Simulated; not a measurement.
# Ga3LaPd2Y2In6, PBE: a self-consistent calculation at fixed positions

Program: an electronic-structure code (development build), plane waves with its own PAW datasets. The cell is a stack of two films. It was generated, and needn't be a real material.

## Input

Lengths are in Å, energies in eV and positions fractional. Keys for the starting density, mixing and convergence are left out.

```yaml
crystal:
  lattice:
    - [5.093644, -0.000256, 0.044044]
    - [0.000226, -4.490826, 0.001904]
    - [0.1233, -0.006031, 14.056667]
  atoms:
    - { symbol: Ga, position: [0.928298, 0.403206, 0.070126] }
    - { symbol: Ga, position: [0.773545, 0.414769, 0.218091] }
    - { symbol: Ga, position: [0.246337, 0.427548, 0.234834] }
    - { symbol: La, position: [0.490534, 0.955912, 0.084855] }
    - { symbol: Pd, position: [0.509121, 0.9099, 0.288635] }
    - { symbol: Pd, position: [0.002314, 0.902754, 0.173506] }
    - { symbol: "Y", position: [0.225649, 0.694274, 0.446648] }
    - { symbol: "Y", position: [0.238439, 0.69939, 0.768274] }
    - { symbol: In, position: [0.719806, 0.737397, 0.626046] }
    - { symbol: In, position: [0.722197, 0.647867, 0.916667] }
    - { symbol: In, position: [0.20858, 0.18908, 0.618345] }
    - { symbol: In, position: [0.23036, 0.181205, 0.917725] }
    - { symbol: In, position: [0.714824, 0.193249, 0.457453] }
    - { symbol: In, position: [0.714904, 0.196557, 0.770549] }
kpoints:
  mp_grid: { grid: [4, 4, 2], shift: [0.0, 0.0, 0.5] }
magnetization:
  spin_polarized: false
scf:
  occupations: { method: fermi_dirac }
  lower_state_search: "off"
hamiltonian:
  pseudopotentials: { kind: paw }
  xc: pbe
basis:
  ecutwfc: 420
```

## Result

- Free energy: -72832.8247 eV per cell, -5202.3446 eV per atom (its zero depends on the PAW datasets)
- Energy extrapolated to zero smearing: -72832.7127 eV per cell
- Valence electrons: 186
- k-points at the start of the run: 16
- Spin: not polarised

Electrons near each atom are the smooth valence density's integral over a sphere (radii in Å: Ga 1.40, La 1.40, Pd 1.40, Y 1.40, In 1.40). The spheres may overlap, only waves up to 11 Å⁻¹ are summed, and the values aren't ionic charges.

| Atom | Electrons |
|---|---|
| Ga 1 | 12.32 |
| Ga 2 | 12.38 |
| Ga 3 | 12.12 |
| La 4 | 8.43 |
| Pd 5 | 17.31 |
| Pd 6 | 17.49 |
| Y 7 | 8.79 |
| Y 8 | 8.95 |
| In 9 | 11.48 |
| In 10 | 11.59 |
| In 11 | 11.50 |
| In 12 | 11.57 |
| In 13 | 11.41 |
| In 14 | 11.52 |

Long-wave Fourier components of the smooth valence density, as its integral over the cell times exp(-iG·r), in electrons:

| h k l | d, Å | Re | Im |
|---|---|---|---|
| 0 0 1 | 14.055 | 12.6 | -22.4 |
| 0 0 2 | 7.027 | -25.5 | -16.3 |
| 1 0 0 | 5.093 | 2.02 | 9.39 |
| 1 0 1 | 4.815 | 13.4 | 0.47 |
| 1 0 -1 | 4.762 | 13.9 | 5.51 |
| 0 0 3 | 4.685 | -15.5 | 19.9 |
| 0 1 0 | 4.491 | 6.01 | -3.16 |
| 0 1 1 | 4.279 | -2.29 | -4.07 |
| 0 1 -1 | 4.277 | -12.0 | -1.25 |
| 1 0 2 | 4.159 | 10.2 | -20.4 |
| 1 0 -2 | 4.090 | 2.64 | 25.0 |
| 0 1 2 | 3.786 | -2.95 | -6.90 |
| 0 1 -2 | 3.783 | -2.27 | -5.95 |
| 0 0 4 | 3.514 | 7.30 | 18.4 |

This state isn't known to be the ground state.
